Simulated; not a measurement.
# In8O16Cd4, PBE: a self-consistent calculation at fixed positions

Program: an electronic-structure code (development build), plane waves with its own PAW datasets. The cell is a slab in vacuum. It was generated, and needn't be a real material.

## Input

Lengths are in Å, energies in eV and positions fractional. Keys for the starting density, mixing and convergence are left out.

```yaml
crystal:
  lattice:
    - [6.399626, 0.0, 0.0]
    - [3.188552, 5.508358, 0.0]
    - [0.0, 0.0, 19.994537]
  atoms:
    - { symbol: In, position: [0.771535, 0.773317, 0.114606] }
    - { symbol: In, position: [0.093824, 0.109815, 0.376344] }
    - { symbol: In, position: [0.272534, 0.765303, 0.113367] }
    - { symbol: In, position: [0.591003, 0.121538, 0.377265] }
    - { symbol: In, position: [0.931094, 0.946011, 0.244334] }
    - { symbol: In, position: [0.255065, 0.287866, 0.504274] }
    - { symbol: In, position: [0.769175, 0.27028, 0.115675] }
    - { symbol: In, position: [0.090484, 0.613066, 0.373419] }
    - { symbol: O, position: [0.086409, 0.095511, 0.177028] }
    - { symbol: O, position: [0.40941, 0.43454, 0.436671] }
    - { symbol: O, position: [0.908932, 0.450062, 0.051467] }
    - { symbol: O, position: [0.239044, 0.791138, 0.313154] }
    - { symbol: O, position: [0.933291, 0.945426, 0.056275] }
    - { symbol: O, position: [0.264545, 0.274269, 0.316253] }
    - { symbol: O, position: [0.445206, 0.914932, 0.051995] }
    - { symbol: O, position: [0.770736, 0.256737, 0.312093] }
    - { symbol: O, position: [0.616548, 0.096218, 0.177419] }
    - { symbol: O, position: [0.955343, 0.433318, 0.434231] }
    - { symbol: O, position: [0.442376, 0.454244, 0.051217] }
    - { symbol: O, position: [0.769692, 0.791849, 0.310265] }
    - { symbol: O, position: [0.084666, 0.636582, 0.174335] }
    - { symbol: O, position: [0.415922, 0.966487, 0.433684] }
    - { symbol: O, position: [0.60183, 0.608325, 0.170141] }
    - { symbol: O, position: [0.928135, 0.95354, 0.430882] }
    - { symbol: Cd, position: [0.269047, 0.269052, 0.210724] }
    - { symbol: Cd, position: [0.591528, 0.618369, 0.472904] }
    - { symbol: Cd, position: [0.268688, 0.27212, 0.016348] }
    - { symbol: Cd, position: [0.587505, 0.613035, 0.274705] }
kpoints:
  mp_grid: { grid: [3, 3, 1], shift: [0.0, 0.5, 0.0] }
magnetization:
  spin_polarized: false
scf:
  occupations: { method: fermi_dirac }
  lower_state_search: "off"
hamiltonian:
  pseudopotentials: { kind: paw }
  xc: pbe
basis:
  ecutwfc: 420
```

## Result

- Free energy: -86871.1218 eV per cell, -3102.5401 eV per atom (its zero depends on the PAW datasets)
- Energy extrapolated to zero smearing: -86870.9062 eV per cell
- Valence electrons: 280
- k-points at the start of the run: 5
- Spin: not polarised

Electrons near each atom are the smooth valence density's integral over a sphere (radii in Å: In 1.40, O 0.95, Cd 1.40). The spheres may overlap, only waves up to 11 Å⁻¹ are summed, and the values aren't ionic charges.

| Atom | Electrons |
|---|---|
| In 1 | 11.72 |
| In 2 | 11.82 |
| In 3 | 11.73 |
| In 4 | 11.76 |
| In 5 | 11.69 |
| In 6 | 11.49 |
| In 7 | 11.71 |
| In 8 | 11.74 |
| O 9 | 5.71 |
| O 10 | 5.71 |
| O 11 | 5.55 |
| O 12 | 5.71 |
| O 13 | 5.57 |
| O 14 | 5.69 |
| O 15 | 5.56 |
| O 16 | 5.70 |
| O 17 | 5.71 |
| O 18 | 5.70 |
| O 19 | 5.58 |
| O 20 | 5.68 |
| O 21 | 5.71 |
| O 22 | 5.70 |
| O 23 | 5.71 |
| O 24 | 5.65 |
| Cd 25 | 19.03 |
| Cd 26 | 18.76 |
| Cd 27 | 18.80 |
| Cd 28 | 19.02 |

Long-wave Fourier components of the smooth valence density, as its integral over the cell times exp(-iG·r), in electrons:

| h k l | d, Å | Re | Im |
|---|---|---|---|
| 0 0 1 | 19.994 | -6.24 | -170 |
| 0 0 2 | 9.997 | 11.0 | -1.31 |
| 0 0 3 | 6.665 | -6.23 | -53.9 |
| 1 0 0 | 5.539 | -11.5 | -16.5 |
| 1 1 0 | 5.529 | -16.6 | -4.75 |
| 0 1 0 | 5.508 | -10.7 | -13.9 |
| 1 0 1 | 5.338 | 8.50 | -5.19 |
| 1 0 -1 | 5.338 | 7.03 | -5.24 |
| 1 1 1 | 5.329 | -2.46 | 7.47 |
| 1 1 -1 | 5.329 | -3.12 | 12.5 |
| 0 1 1 | 5.311 | 9.37 | -8.72 |
| 0 1 -1 | 5.311 | 6.91 | -4.67 |
| 0 0 4 | 4.999 | 8.18 | 0.52 |
| 1 0 2 | 4.845 | -9.52 | -15.5 |

This state isn't known to be the ground state.
